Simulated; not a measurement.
# P2Ir2Ba, PBE: a self-consistent calculation at fixed positions

Program: an electronic-structure code (development build), plane waves with its own PAW datasets. The cell matches entry 1531850 of the Crystallography Open Database, at 0.973 times its volume per atom.

## Input

Lengths are in Å, energies in eV and positions fractional. Keys for the starting density, mixing and convergence are left out.

```yaml
crystal:
  lattice:
    - [0.0, 3.910723, 0.0]
    - [3.910723, 0.0, 0.0]
    - [1.955361, 1.955361, -6.229803]
  atoms:
    - { symbol: P, position: [0.3523, 0.3523, 0.2954] }
    - { symbol: P, position: [0.6477, 0.6477, 0.7046] }
    - { symbol: Ir, position: [0.75, 0.25, 0.5] }
    - { symbol: Ir, position: [0.25, 0.75, 0.5] }
    - { symbol: Ba, position: [0.0, 0.0, 0.0] }
kpoints:
  mp_grid: { grid: [5, 5, 3], shift: [0.0, 0.0, 0.5] }
magnetization:
  spin_polarized: false
scf:
  occupations: { method: fermi_dirac }
  lower_state_search: "off"
hamiltonian:
  pseudopotentials: { kind: paw }
  xc: pbe
basis:
  ecutwfc: 420
```

## Result

- Free energy: -31335.7443 eV per cell, -6267.1489 eV per atom (its zero depends on the PAW datasets)
- Energy extrapolated to zero smearing: -31335.7078 eV per cell
- Valence electrons: 54
- k-points at the start of the run: 24
- Spin: not polarised

Electrons near each atom are the smooth valence density's integral over a sphere (radii in Å: P 1.39, Ir 1.40, Ba 1.40). The spheres may overlap, only waves up to 11 Å⁻¹ are summed, and the values aren't ionic charges.

| Atom | Electrons |
|---|---|
| P 1 | 5.27 |
| P 2 | 5.27 |
| Ir 3 | 16.42 |
| Ir 4 | 16.42 |
| Ba 5 | 7.42 |

Long-wave Fourier components of the smooth valence density, as its integral over the cell times exp(-iG·r), in electrons:

| h k l | d, Å | Re | Im |
|---|---|---|---|
| 0 0 1 | 6.230 | -24.4 | 0.00 |
| 0 1 0 | 3.731 | 1.65 | 0.00 |
| 1 0 0 | 3.731 | 1.65 | 0.00 |
| 0 1 1 | 3.731 | 1.65 | 0.00 |
| 1 0 1 | 3.731 | 1.65 | 0.00 |
| 0 0 2 | 3.115 | 20.8 | 0.00 |
| 0 1 2 | 2.847 | 5.92 | 0.00 |
| 0 1 -1 | 2.847 | 5.92 | 0.00 |
| 1 0 2 | 2.847 | 5.92 | 0.00 |
| 1 0 -1 | 2.847 | 5.92 | 0.00 |
| 1 1 1 | 2.765 | -12.5 | 0.00 |
| 1 -1 0 | 2.765 | -12.5 | 0.00 |
| 1 1 0 | 2.527 | 18.2 | 0.00 |
| 1 1 2 | 2.527 | 18.2 | 0.00 |

This state isn't known to be the ground state.
